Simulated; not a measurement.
# Hf3ScCuSi4, PBE: a self-consistent calculation at fixed positions

Program: an electronic-structure code (development build), plane waves with its own PAW datasets. The cell is a crystal's, with a point defect. It was generated, and needn't be a real material.

## Input

Lengths are in Å, energies in eV and positions fractional. Keys for the starting density, mixing and convergence are left out.

```yaml
crystal:
  lattice:
    - [-0.036617, 3.821576, -0.004303]
    - [4.985808, -1.958122, -0.046349]
    - [-1.884253, 1.93868, -8.118455]
  atoms:
    - { symbol: Hf, position: [0.13541, 0.821859, 0.644263] }
    - { symbol: Hf, position: [0.875171, 0.166927, 0.388802] }
    - { symbol: Sc, position: [0.77356, 0.359569, 0.82793] }
    - { symbol: Hf, position: [0.225929, 0.617908, 0.140456] }
    - { symbol: Cu, position: [0.013269, 0.0155, 0.991258] }
    - { symbol: Si, position: [0.424205, 0.408642, 0.609095] }
    - { symbol: Si, position: [0.652316, 0.623888, 0.393137] }
    - { symbol: Si, position: [0.529989, 0.79218, 0.864054] }
    - { symbol: Si, position: [0.50624, 0.27101, 0.181479] }
kpoints:
  mp_grid: { grid: [5, 4, 3], shift: [0.0, 0.0, 0.0] }
magnetization:
  spin_polarized: false
scf:
  occupations: { method: fermi_dirac }
  lower_state_search: "off"
hamiltonian:
  pseudopotentials: { kind: paw }
  xc: pbe
basis:
  ecutwfc: 420
```

## Result

- Free energy: -58473.0513 eV per cell, -6497.0057 eV per atom (its zero depends on the PAW datasets)
- Energy extrapolated to zero smearing: -58472.9770 eV per cell
- Valence electrons: 124
- k-points at the start of the run: 31
- Spin: not polarised

Electrons near each atom are the smooth valence density's integral over a sphere (radii in Å: Hf 1.40, Sc 1.40, Cu 1.40, Si 1.40). The spheres may overlap, only waves up to 11 Å⁻¹ are summed, and the values aren't ionic charges.

| Atom | Electrons |
|---|---|
| Hf 1 | 24.07 |
| Hf 2 | 24.03 |
| Sc 3 | 9.69 |
| Hf 4 | 24.04 |
| Cu 5 | 18.84 |
| Si 6 | 3.81 |
| Si 7 | 3.85 |
| Si 8 | 3.90 |
| Si 9 | 3.81 |

Long-wave Fourier components of the smooth valence density, as its integral over the cell times exp(-iG·r), in electrons:

| h k l | d, Å | Re | Im |
|---|---|---|---|
| 0 0 1 | 8.134 | 3.10 | -5.91 |
| 0 1 0 | 4.851 | 12.1 | 7.48 |
| 0 1 -1 | 4.626 | 5.45 | -2.39 |
| 0 0 2 | 4.067 | 5.62 | -11.0 |
| 0 1 1 | 3.822 | -17.5 | 15.4 |
| 1 -1 1 | 3.555 | 44.8 | 7.65 |
| 0 1 -2 | 3.509 | -25.8 | -20.8 |
| 1 0 0 | 3.509 | 40.0 | -13.0 |
| 1 -1 0 | 3.436 | -14.5 | 8.84 |
| 1 0 1 | 3.400 | 0.19 | -10.7 |
| 1 -1 2 | 3.105 | 0.69 | 20.0 |
| 1 0 -1 | 3.069 | -0.04 | -11.5 |
| 1 -1 -1 | 2.880 | -22.5 | -0.74 |
| 1 0 2 | 2.863 | -33.5 | 4.66 |

This state isn't known to be the ground state.
